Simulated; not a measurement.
# Zn2Si2Yb, PBE: a self-consistent calculation at fixed positions

Program: an electronic-structure code (development build), plane waves with its own PAW datasets. The cell is a known structure type with other elements put in, then strained and with its atoms displaced. It was generated, and needn't be a real material.

## Input

Lengths are in Å, energies in eV and positions fractional. Keys for the starting density, mixing and convergence are left out.

```yaml
crystal:
  lattice:
    - [1.960557, 3.454966, -0.003776]
    - [-2.082669, 3.525468, -0.059836]
    - [0.093698, -0.061384, 6.837852]
  atoms:
    - { symbol: Zn, position: [0.382774, 0.346482, 0.646951] }
    - { symbol: Zn, position: [0.647162, 0.64338, 0.374238] }
    - { symbol: Si, position: [0.31932, 0.342643, 0.248404] }
    - { symbol: Si, position: [0.637673, 0.653169, 0.734367] }
    - { symbol: Yb, position: [0.019856, 0.906668, 0.978418] }
kpoints:
  mp_grid: { grid: [5, 5, 3], shift: [0.0, 0.5, 0.5] }
magnetization:
  spin_polarized: false
scf:
  occupations: { method: fermi_dirac }
  lower_state_search: "off"
hamiltonian:
  pseudopotentials: { kind: paw }
  xc: pbe
basis:
  ecutwfc: 420
```

## Result

- Free energy: -21704.4317 eV per cell, -4340.8863 eV per atom (its zero depends on the PAW datasets)
- Energy extrapolated to zero smearing: -21704.3550 eV per cell
- Valence electrons: 56
- k-points at the start of the run: 38
- Spin: not polarised

Electrons near each atom are the smooth valence density's integral over a sphere (radii in Å: Zn 1.40, Si 1.40, Yb 1.40). The spheres may overlap, only waves up to 11 Å⁻¹ are summed, and the values aren't ionic charges.

| Atom | Electrons |
|---|---|
| Zn 1 | 11.59 |
| Zn 2 | 11.42 |
| Si 3 | 3.33 |
| Si 4 | 3.74 |
| Yb 5 | 22.10 |

Long-wave Fourier components of the smooth valence density, as its integral over the cell times exp(-iG·r), in electrons:

| h k l | d, Å | Re | Im |
|---|---|---|---|
| 0 0 1 | 6.835 | 7.00 | 3.92 |
| 0 1 0 | 3.550 | 2.17 | 9.64 |
| 1 1 0 | 3.488 | 11.3 | 7.96 |
| 1 0 0 | 3.445 | 3.75 | -1.27 |
| 0 0 2 | 3.418 | 11.4 | 4.77 |
| 0 1 -1 | 3.193 | 13.7 | 6.96 |
| 1 1 -1 | 3.129 | 28.6 | 5.26 |
| 0 1 1 | 3.109 | 27.7 | 10.3 |
| 1 0 1 | 3.095 | 31.6 | -2.99 |
| 1 1 1 | 3.085 | 5.39 | 11.2 |
| 1 0 -1 | 3.059 | 15.9 | -4.03 |
| 0 1 -2 | 2.503 | 27.5 | 6.52 |
| 1 1 -2 | 2.463 | 0.50 | 1.76 |
| 1 0 2 | 2.444 | 5.56 | 4.34 |

This state isn't known to be the ground state.
